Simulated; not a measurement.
# YSi2Rh2, r2SCAN: a self-consistent calculation at fixed positions

Program: an electronic-structure code (development build), plane waves with its own PAW datasets. The cell is strained, with displaced atoms. It was generated, and needn't be a real material.

## Input

Lengths are in Å, energies in eV and positions fractional. Keys for the starting density, mixing and convergence are left out.

```yaml
crystal:
  lattice:
    - [0.024684, 4.030328, 0.002361]
    - [4.005691, 0.024684, -0.034331]
    - [2.05743, 2.024601, -4.935778]
  atoms:
    - { symbol: "Y", position: [0.974776, 0.00513, 0.010953] }
    - { symbol: Si, position: [0.349241, 0.373721, 0.275382] }
    - { symbol: Si, position: [0.589367, 0.628053, 0.784209] }
    - { symbol: Rh, position: [0.765784, 0.241218, 0.506239] }
    - { symbol: Rh, position: [0.261573, 0.779905, 0.500578] }
kpoints:
  mp_grid: { grid: [5, 5, 4], shift: [0.0, 0.5, 0.0] }
magnetization:
  spin_polarized: false
scf:
  occupations: { method: fermi_dirac }
  lower_state_search: "off"
hamiltonian:
  pseudopotentials: { kind: paw }
  xc: r2scan
basis:
  ecutwfc: 500
```

## Result

- Free energy: -17973.8803 eV per cell, -3594.7761 eV per atom (its zero depends on the PAW datasets)
- Energy extrapolated to zero smearing: -17973.8424 eV per cell
- Valence electrons: 53
- k-points at the start of the run: 51
- Spin: not polarised

Electrons near each atom are the smooth valence density's integral over a sphere (radii in Å: Y 1.40, Si 1.40, Rh 1.40). The spheres may overlap, only waves up to 11 Å⁻¹ are summed, and the values aren't ionic charges.

| Atom | Electrons |
|---|---|
| Y 1 | 8.88 |
| Si 2 | 4.31 |
| Si 3 | 3.87 |
| Rh 4 | 16.73 |
| Rh 5 | 16.73 |

Long-wave Fourier components of the smooth valence density, as its integral over the cell times exp(-iG·r), in electrons:

| h k l | d, Å | Re | Im |
|---|---|---|---|
| 0 0 1 | 4.919 | -20.3 | 0.01 |
| 0 1 1 | 3.732 | 1.31 | 0.08 |
| 1 0 0 | 3.731 | 4.23 | 0.52 |
| 1 0 1 | 3.728 | 3.21 | 0.67 |
| 0 1 0 | 3.687 | 7.06 | -0.40 |
| 1 1 1 | 2.858 | -13.5 | 3.88 |
| 1 -1 0 | 2.824 | -13.7 | 1.71 |
| 0 1 2 | 2.559 | 6.50 | -1.18 |
| 1 0 -1 | 2.545 | 4.93 | 1.25 |
| 1 0 2 | 2.542 | 5.91 | -0.16 |
| 0 1 -1 | 2.516 | 2.40 | 0.41 |
| 1 1 2 | 2.484 | 21.5 | -3.53 |
| 1 -1 -1 | 2.463 | 21.4 | 1.07 |
| 0 0 2 | 2.460 | 20.5 | -0.88 |

This state isn't known to be the ground state.
